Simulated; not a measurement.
# Ru3Na3O6, a composed functional: a self-consistent calculation at fixed positions

Program: an electronic-structure code (development build), plane waves with its own PAW datasets. The cell is a slab in vacuum. It was generated, and needn't be a real material.

## Input

Lengths are in Å, energies in eV and positions fractional. Keys for the starting density, mixing and convergence are left out.

```yaml
crystal:
  lattice:
    - [5.787228, 0.0, 0.0]
    - [-0.77768, 2.917465, 0.0]
    - [0.0, 0.0, 16.403475]
  atoms:
    - { symbol: Ru, position: [0.469659, 0.672239, 0.061957] }
    - { symbol: Ru, position: [0.381518, 0.172224, 0.216814] }
    - { symbol: Ru, position: [0.305284, 0.635933, 0.376037] }
    - { symbol: Na, position: [0.928492, 0.424924, 0.143369] }
    - { symbol: Na, position: [0.86193, 0.882882, 0.294987] }
    - { symbol: Na, position: [0.765626, 0.355595, 0.455963] }
    - { symbol: O, position: [0.696775, 0.262479, 0.016494] }
    - { symbol: O, position: [0.621301, 0.764243, 0.181763] }
    - { symbol: O, position: [0.523826, 0.235232, 0.334714] }
    - { symbol: O, position: [0.24151, 0.069127, 0.102543] }
    - { symbol: O, position: [0.1772, 0.581723, 0.260067] }
    - { symbol: O, position: [0.094804, 0.997056, 0.423641] }
kpoints:
  mp_grid: { grid: [3, 6, 1], shift: [0.5, 0.5, 0.0] }
magnetization:
  spin_polarized: false
scf:
  occupations: { method: fermi_dirac }
  lower_state_search: "off"
hamiltonian:
  pseudopotentials: { kind: paw }
  xc: { exchange: { slater: 0.48, pbe: 0.52 }, correlation: vwn5 }
basis:
  ecutwfc: 420
```

## Result

- Free energy: -25378.9291 eV per cell, -2114.9108 eV per atom (its zero depends on the PAW datasets)
- Energy extrapolated to zero smearing: -25378.7153 eV per cell
- Valence electrons: 111
- k-points at the start of the run: 9
- Spin: not polarised

Electrons near each atom are the smooth valence density's integral over a sphere (radii in Å: Ru 1.40, Na 1.40, O 0.95). The spheres may overlap, only waves up to 11 Å⁻¹ are summed, and the values aren't ionic charges.

| Atom | Electrons |
|---|---|
| Ru 1 | 15.08 |
| Ru 2 | 15.59 |
| Ru 3 | 15.39 |
| Na 4 | 8.45 |
| Na 5 | 8.46 |
| Na 6 | 8.30 |
| O 7 | 5.48 |
| O 8 | 5.67 |
| O 9 | 5.71 |
| O 10 | 5.68 |
| O 11 | 5.74 |
| O 12 | 5.61 |

Long-wave Fourier components of the smooth valence density, as the integral over the cell of the density times exp(-iG·r), in electrons:

| h k l | d, Å | Re | Im |
|---|---|---|---|
| 0 0 1 | 16.404 | 5.66 | -73.6 |
| 0 0 2 | 8.202 | -6.38 | -1.25 |
| 1 0 0 | 5.592 | -18.5 | -10.7 |
| 0 0 3 | 5.468 | 4.00 | -20.8 |
| 1 0 1 | 5.293 | -26.1 | 13.7 |
| 1 0 -1 | 5.293 | -0.34 | -7.90 |
| 1 0 2 | 4.620 | 2.11 | 17.2 |
| 1 0 -2 | 4.620 | -5.48 | 3.63 |
| 0 0 4 | 4.101 | -3.92 | 0.08 |
| 1 0 3 | 3.909 | -11.4 | -0.43 |
| 1 0 -3 | 3.909 | -5.31 | -7.49 |
| 1 0 4 | 3.307 | -4.21 | 19.5 |
| 1 0 -4 | 3.307 | -1.69 | 3.63 |
| 0 0 5 | 3.281 | 6.30 | -11.8 |

This state isn't known to be the ground state.
